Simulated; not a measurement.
# F6TlCs3, a composed functional: a self-consistent calculation at fixed positions

Program: an electronic-structure code (development build), plane waves with its own PAW datasets. The cell is strained, with displaced atoms. It was generated, and needn't be a real material.

## Input

Lengths are in Å, energies in eV and positions fractional. Keys for the starting density, mixing and convergence are left out.

```yaml
crystal:
  lattice:
    - [-0.066689, 6.760757, 0.064388]
    - [6.905771, -0.066689, 0.135933]
    - [3.323047, 3.301327, -4.710596]
  atoms:
    - { symbol: F, position: [0.003295, 0.288175, 0.988117] }
    - { symbol: F, position: [0.288598, 0.978445, 0.03405] }
    - { symbol: F, position: [0.007756, 0.704922, 0.993625] }
    - { symbol: F, position: [0.703936, 0.006463, 0.986063] }
    - { symbol: Tl, position: [0.978799, 0.979796, 0.020236] }
    - { symbol: F, position: [0.21007, 0.226594, 0.573519] }
    - { symbol: F, position: [0.764887, 0.771506, 0.453502] }
    - { symbol: Cs, position: [0.499187, 0.490574, 0.007373] }
    - { symbol: Cs, position: [0.760532, 0.233412, 0.495592] }
    - { symbol: Cs, position: [0.255192, 0.734528, 0.496535] }
kpoints:
  mp_grid: { grid: [3, 3, 4], shift: [0.5, 0.5, 0.5] }
magnetization:
  spin_polarized: false
scf:
  occupations: { method: methfessel_paxton, width: 0.0133 }
  lower_state_search: "off"
hamiltonian:
  pseudopotentials: { kind: paw }
  xc:
    exchange: { pbe: { weight: 1.0, kappa: 0.93, mu: 0.1241 } }
    correlation: pbe
basis:
  ecutwfc: 420
```

## Result

- Free energy: -32813.4658 eV per cell, -3281.3466 eV per atom (its zero depends on the PAW datasets)
- Energy extrapolated to zero smearing: -32813.4658 eV per cell
- Valence electrons: 82
- k-points at the start of the run: 18
- Spin: not polarised

Electrons near each atom are the smooth valence density's integral over a sphere (radii in Å: F 0.96, Tl 1.40, Cs 1.40). The spheres may overlap, only waves up to 11 Å⁻¹ are summed, and the values aren't ionic charges.

| Atom | Electrons |
|---|---|
| F 1 | 6.72 |
| F 2 | 6.69 |
| F 3 | 6.72 |
| F 4 | 6.74 |
| Tl 5 | 11.79 |
| F 6 | 6.68 |
| F 7 | 6.70 |
| Cs 8 | 6.71 |
| Cs 9 | 6.72 |
| Cs 10 | 6.73 |

Long-wave Fourier components of the smooth valence density, as its integral over the cell times exp(-iG·r), in electrons:

| h k l | d, Å | Re | Im |
|---|---|---|---|
| 0 1 0 | 5.715 | 15.8 | 1.49 |
| 1 0 0 | 5.581 | 16.3 | 0.87 |
| 0 1 1 | 5.503 | 17.2 | -0.81 |
| 1 0 1 | 5.479 | 14.6 | 0.83 |
| 1 -1 0 | 4.878 | 9.02 | 2.72 |
| 0 0 1 | 4.807 | 17.7 | -0.79 |
| 1 1 1 | 4.781 | 9.73 | 0.31 |
| 1 1 0 | 3.463 | 2.92 | 1.56 |
| 0 2 1 | 3.450 | 32.5 | 1.49 |
| 1 -1 1 | 3.448 | -1.06 | -1.68 |
| 1 -1 -1 | 3.400 | 2.78 | -1.79 |
| 2 0 1 | 3.379 | 33.2 | 1.24 |
| 1 1 2 | 3.321 | 0.08 | 1.59 |
| 1 -2 0 | 2.973 | -9.21 | 0.69 |

This state isn't known to be the ground state.
